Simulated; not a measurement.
# LiF7, a composed functional: a self-consistent calculation at fixed positions

Program: an electronic-structure code (development build), plane waves with its own PAW datasets. The cell is a known structure type with other elements put in, then strained and with its atoms displaced. It was generated, and needn't be a real material.

## Input

Lengths are in Å, energies in eV and positions fractional. Keys for the starting density, mixing and convergence are left out.

```yaml
crystal:
  lattice:
    - [2.488866, 4.421893, 0.064098]
    - [-2.603836, 4.488271, 0.087294]
    - [-2.586328, 1.596649, 4.367264]
  atoms:
    - { symbol: Li, position: [0.517011, 0.986925, 0.49796] }
    - { symbol: F, position: [0.016266, 0.002024, 0.979672] }
    - { symbol: F, position: [0.213668, 0.145871, 0.758522] }
    - { symbol: F, position: [0.65642, 0.47552, 0.769257] }
    - { symbol: F, position: [0.88004, 0.866152, 0.772577] }
    - { symbol: F, position: [0.740474, 0.901076, 0.242316] }
    - { symbol: F, position: [0.39181, 0.503548, 0.225689] }
    - { symbol: F, position: [0.132352, 0.106454, 0.241992] }
kpoints:
  mp_grid: { grid: [4, 5, 4], shift: [0.0, 0.0, 0.5] }
magnetization:
  spin_polarized: false
scf:
  occupations: { method: fermi_dirac }
  lower_state_search: "off"
hamiltonian:
  pseudopotentials: { kind: paw }
  xc: { exchange: r2scan, correlation: pbesol }
basis:
  ecutwfc: 500
```

## Result

- Free energy: -5862.9773 eV per cell, -732.8722 eV per atom (its zero depends on the PAW datasets)
- Energy extrapolated to zero smearing: -5862.8654 eV per cell
- Valence electrons: 52
- k-points at the start of the run: 40
- Spin: not polarised

Electrons near each atom are the smooth valence density's integral over a sphere (radii in Å: Li 1.40, F 0.96). The spheres may overlap, only waves up to 11 Å⁻¹ are summed, and the values aren't ionic charges.

| Atom | Electrons |
|---|---|
| Li 1 | 3.62 |
| F 2 | 6.29 |
| F 3 | 6.44 |
| F 4 | 6.45 |
| F 5 | 6.44 |
| F 6 | 6.46 |
| F 7 | 6.43 |
| F 8 | 6.44 |

Long-wave Fourier components of the smooth valence density, as its integral over the cell times exp(-iG·r), in electrons:

| h k l | d, Å | Re | Im |
|---|---|---|---|
| 0 0 1 | 4.328 | 7.17 | 0.55 |
| 0 1 1 | 4.259 | 4.37 | -1.31 |
| 1 1 0 | 4.167 | 5.16 | -1.26 |
| 1 0 0 | 4.155 | 5.06 | 0.80 |
| 1 1 1 | 3.733 | 13.5 | -0.58 |
| 0 1 0 | 3.639 | 12.5 | -1.09 |
| 1 0 -1 | 3.610 | 12.2 | -4.37 |
| 0 1 2 | 2.659 | 1.13 | 3.26 |
| 1 0 1 | 2.618 | 1.61 | 2.95 |
| 1 2 1 | 2.593 | -7.85 | -0.58 |
| 1 1 -1 | 2.580 | 2.38 | 0.28 |
| 1 -1 -1 | 2.546 | -4.96 | -1.51 |
| 2 1 0 | 2.536 | -8.37 | -2.43 |
| 1 1 2 | 2.278 | 2.22 | 0.79 |

This state isn't known to be the ground state.
